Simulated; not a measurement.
# Na4Mg2Pb2, LDA with spin-orbit coupling: a self-consistent calculation at fixed positions

Program: an electronic-structure code (development build), plane waves with its own PAW datasets. The cell is strained, with displaced atoms. It was generated, and needn't be a real material.

## Input

Lengths are in Å, energies in eV and positions fractional. Keys for the starting density, mixing and convergence are left out.

```yaml
crystal:
  lattice:
    - [5.104435, -0.029946, 0.095149]
    - [-2.578152, 4.363846, -0.067751]
    - [0.189385, -0.046373, 10.683815]
  atoms:
    - { symbol: Na, position: [0.291089, 0.611855, 0.614608] }
    - { symbol: Na, position: [0.636241, 0.346306, 0.060523] }
    - { symbol: Na, position: [0.350491, 0.699531, 0.911362] }
    - { symbol: Na, position: [0.611631, 0.314229, 0.413161] }
    - { symbol: Mg, position: [0.922048, 0.987653, 0.275592] }
    - { symbol: Mg, position: [0.937807, 0.994965, 0.713804] }
    - { symbol: Pb, position: [0.397215, 0.743819, 0.271514] }
    - { symbol: Pb, position: [0.727381, 0.345085, 0.759739] }
kpoints:
  mp_grid: { grid: [4, 4, 2], shift: [0.0, 0.0, 0.5] }
magnetization:
  noncollinear: true
  spin_orbit: true
scf:
  occupations: { method: cold, width: 0.0109 }
hamiltonian:
  pseudopotentials: { kind: paw_fr }
  xc: lda
basis:
  ecutwfc: 420
```

## Result

- Free energy: -32947.6626 eV per cell, -4118.4578 eV per atom (its zero depends on the PAW datasets)
- Energy extrapolated to zero smearing: -32947.6626 eV per cell
- Valence electrons: 84
- k-points at the start of the run: 16
- Spin: spinor wavefunctions, with every site's spin moment under 0.01 μB

Electrons near each atom are the smooth valence density's integral over a sphere (radii in Å: Na 1.40, Mg 1.40, Pb 1.40). The spheres may overlap, only waves up to 11 Å⁻¹ are summed, and the values aren't ionic charges.

| Atom | Electrons |
|---|---|
| Na 1 | 8.34 |
| Na 2 | 8.23 |
| Na 3 | 8.26 |
| Na 4 | 8.30 |
| Mg 5 | 9.09 |
| Mg 6 | 8.96 |
| Pb 7 | 12.29 |
| Pb 8 | 12.27 |

Long-wave Fourier components of the smooth valence density, as its integral over the cell times exp(-iG·r), in electrons:

| h k l | d, Å | Re | Im |
|---|---|---|---|
| 0 0 1 | 10.678 | -3.21 | 2.54 |
| 0 0 2 | 5.339 | -24.4 | 4.21 |
| 1 -1 0 | 4.423 | -10.2 | 6.14 |
| 1 0 0 | 4.378 | -12.1 | 8.18 |
| 0 1 0 | 4.348 | -5.23 | 1.56 |
| 1 -1 1 | 4.139 | -2.36 | -7.43 |
| 1 0 1 | 4.090 | -6.22 | 9.39 |
| 0 1 -1 | 4.040 | -8.02 | 7.63 |
| 1 -1 -1 | 4.035 | -4.74 | 1.05 |
| 0 1 1 | 4.015 | 3.01 | -6.49 |
| 1 0 -1 | 4.013 | -1.41 | -6.27 |
| 0 0 3 | 3.559 | 16.8 | -0.33 |
| 1 -1 2 | 3.468 | -4.64 | -15.3 |
| 1 0 2 | 3.431 | -14.0 | -13.2 |

This state isn't known to be the ground state.
